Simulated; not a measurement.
# Mg8La3, r2SCAN: a self-consistent calculation at fixed positions

Program: an electronic-structure code (development build), plane waves with its own PAW datasets. The cell is a crystal's, with a point defect. It was generated, and needn't be a real material.

## Input

Lengths are in Å, energies in eV and positions fractional. Keys for the starting density, mixing and convergence are left out.

```yaml
crystal:
  lattice:
    - [3.16113, 5.536504, -0.005447]
    - [-3.271045, 5.599963, 0.037275]
    - [-0.069038, 0.029695, 10.363782]
  atoms:
    - { symbol: Mg, position: [0.767458, 0.744622, 0.253868] }
    - { symbol: Mg, position: [0.216226, 0.660934, 0.756371] }
    - { symbol: Mg, position: [0.330581, 0.82142, 0.207046] }
    - { symbol: Mg, position: [0.15791, 0.190231, 0.761693] }
    - { symbol: Mg, position: [0.909536, 0.275269, 0.270176] }
    - { symbol: Mg, position: [0.711052, 0.155455, 0.759219] }
    - { symbol: La, position: [0.357743, 0.258684, 0.078896] }
    - { symbol: La, position: [0.342126, 0.359929, 0.445298] }
    - { symbol: La, position: [0.628753, 0.687437, 0.913332] }
    - { symbol: Mg, position: [0.997763, 0.02589, 0.999819] }
    - { symbol: Mg, position: [0.000941, 0.998098, 0.503963] }
kpoints:
  mp_grid: { grid: [3, 3, 2], shift: [0.0, 0.5, 0.5] }
magnetization:
  spin_polarized: false
scf:
  occupations: { method: fermi_dirac }
  lower_state_search: "off"
hamiltonian:
  pseudopotentials: { kind: paw }
  xc: r2scan
basis:
  ecutwfc: 500
```

## Result

- Free energy: -34203.0088 eV per cell, -3109.3644 eV per atom (its zero depends on the PAW datasets)
- Energy extrapolated to zero smearing: -34202.8296 eV per cell
- Valence electrons: 113
- k-points at the start of the run: 9
- Spin: not polarised

Electrons near each atom are the smooth valence density's integral over a sphere (radii in Å: Mg 1.40, La 1.40). The spheres may overlap, only waves up to 11 Å⁻¹ are summed, and the values aren't ionic charges.

| Atom | Electrons |
|---|---|
| Mg 1 | 8.85 |
| Mg 2 | 8.83 |
| Mg 3 | 8.95 |
| Mg 4 | 8.83 |
| Mg 5 | 8.90 |
| Mg 6 | 8.84 |
| La 7 | 8.15 |
| La 8 | 8.07 |
| La 9 | 8.14 |
| Mg 10 | 8.89 |
| Mg 11 | 8.78 |

Long-wave Fourier components of the smooth valence density, as its integral over the cell times exp(-iG·r), in electrons:

| h k l | d, Å | Re | Im |
|---|---|---|---|
| 0 0 1 | 10.363 | 10.7 | -2.32 |
| 0 1 0 | 5.617 | 14.8 | -7.89 |
| 1 1 0 | 5.567 | 13.1 | -4.99 |
| 1 0 0 | 5.522 | 11.6 | -8.46 |
| 0 0 2 | 5.181 | -19.6 | 5.64 |
| 0 1 1 | 4.968 | 9.69 | 7.13 |
| 1 1 1 | 4.916 | -15.1 | -0.53 |
| 0 1 -1 | 4.909 | -3.50 | 3.28 |
| 1 1 -1 | 4.893 | 7.34 | -19.1 |
| 1 0 -1 | 4.891 | -11.8 | 0.59 |
| 1 0 1 | 4.856 | -0.51 | 3.32 |
| 0 1 2 | 3.836 | 7.33 | -10.0 |
| 1 1 2 | 3.803 | 8.03 | 8.08 |
| 1 0 -2 | 3.795 | 10.0 | -4.76 |

This state isn't known to be the ground state.
